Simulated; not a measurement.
# Ir3PrNi2, PBE: a self-consistent calculation at fixed positions

Program: an electronic-structure code (development build), plane waves with its own PAW datasets. The cell is a known structure type with other elements put in, then strained and with its atoms displaced. It was generated, and needn't be a real material.

## Input

Lengths are in Å, energies in eV and positions fractional. Keys for the starting density, mixing and convergence are left out.

```yaml
crystal:
  lattice:
    - [2.94841, 5.043596, -0.043113]
    - [-2.789132, 4.951637, 0.119392]
    - [-0.09151, 0.0248, 3.332142]
  atoms:
    - { symbol: Ir, position: [0.510922, 0.482496, 0.514768] }
    - { symbol: Ir, position: [0.498472, 0.003521, 0.488353] }
    - { symbol: Ir, position: [0.003634, 0.51546, 0.484968] }
    - { symbol: Pr, position: [0.999935, 0.998039, 0.002581] }
    - { symbol: Ni, position: [0.344369, 0.331001, 0.997684] }
    - { symbol: Ni, position: [0.650181, 0.686809, 0.988075] }
kpoints:
  mp_grid: { grid: [4, 4, 5], shift: [0.5, 0.0, 0.5] }
magnetization:
  spin_polarized: false
scf:
  occupations: { method: fermi_dirac }
  lower_state_search: "off"
hamiltonian:
  pseudopotentials: { kind: paw }
  xc: pbe
basis:
  ecutwfc: 420
```

## Result

- Free energy: -54418.9168 eV per cell, -9069.8195 eV per atom (its zero depends on the PAW datasets)
- Energy extrapolated to zero smearing: -54418.6542 eV per cell
- Valence electrons: 100
- k-points at the start of the run: 40
- Spin: not polarised

Electrons near each atom are the smooth valence density's integral over a sphere (radii in Å: Ir 1.40, Pr 1.40, Ni 1.38). The spheres may overlap, only waves up to 11 Å⁻¹ are summed, and the values aren't ionic charges.

| Atom | Electrons |
|---|---|
| Ir 1 | 16.17 |
| Ir 2 | 16.29 |
| Ir 3 | 16.05 |
| Pr 4 | 10.38 |
| Ni 5 | 18.77 |
| Ni 6 | 18.60 |

Long-wave Fourier components of the smooth valence density, as its integral over the cell times exp(-iG·r), in electrons:

| h k l | d, Å | Re | Im |
|---|---|---|---|
| 1 0 0 | 5.041 | -23.1 | 0.20 |
| 1 1 0 | 4.995 | -20.2 | 3.14 |
| 0 1 0 | 4.901 | -18.5 | 0.42 |
| 0 0 1 | 3.328 | 2.25 | 0.35 |
| 2 1 0 | 2.921 | 22.3 | 1.13 |
| 1 -1 0 | 2.864 | 21.6 | -0.84 |
| 1 2 0 | 2.839 | 21.8 | -5.50 |
| 1 0 -1 | 2.831 | 0.02 | 1.22 |
| 0 1 1 | 2.828 | 2.16 | -0.23 |
| 1 1 1 | 2.791 | 2.12 | 0.71 |
| 1 1 -1 | 2.749 | 0.45 | -2.67 |
| 1 0 1 | 2.726 | -1.82 | -2.38 |
| 0 1 -1 | 2.684 | 2.66 | 2.13 |
| 2 0 0 | 2.521 | 19.9 | -1.61 |

This state isn't known to be the ground state.
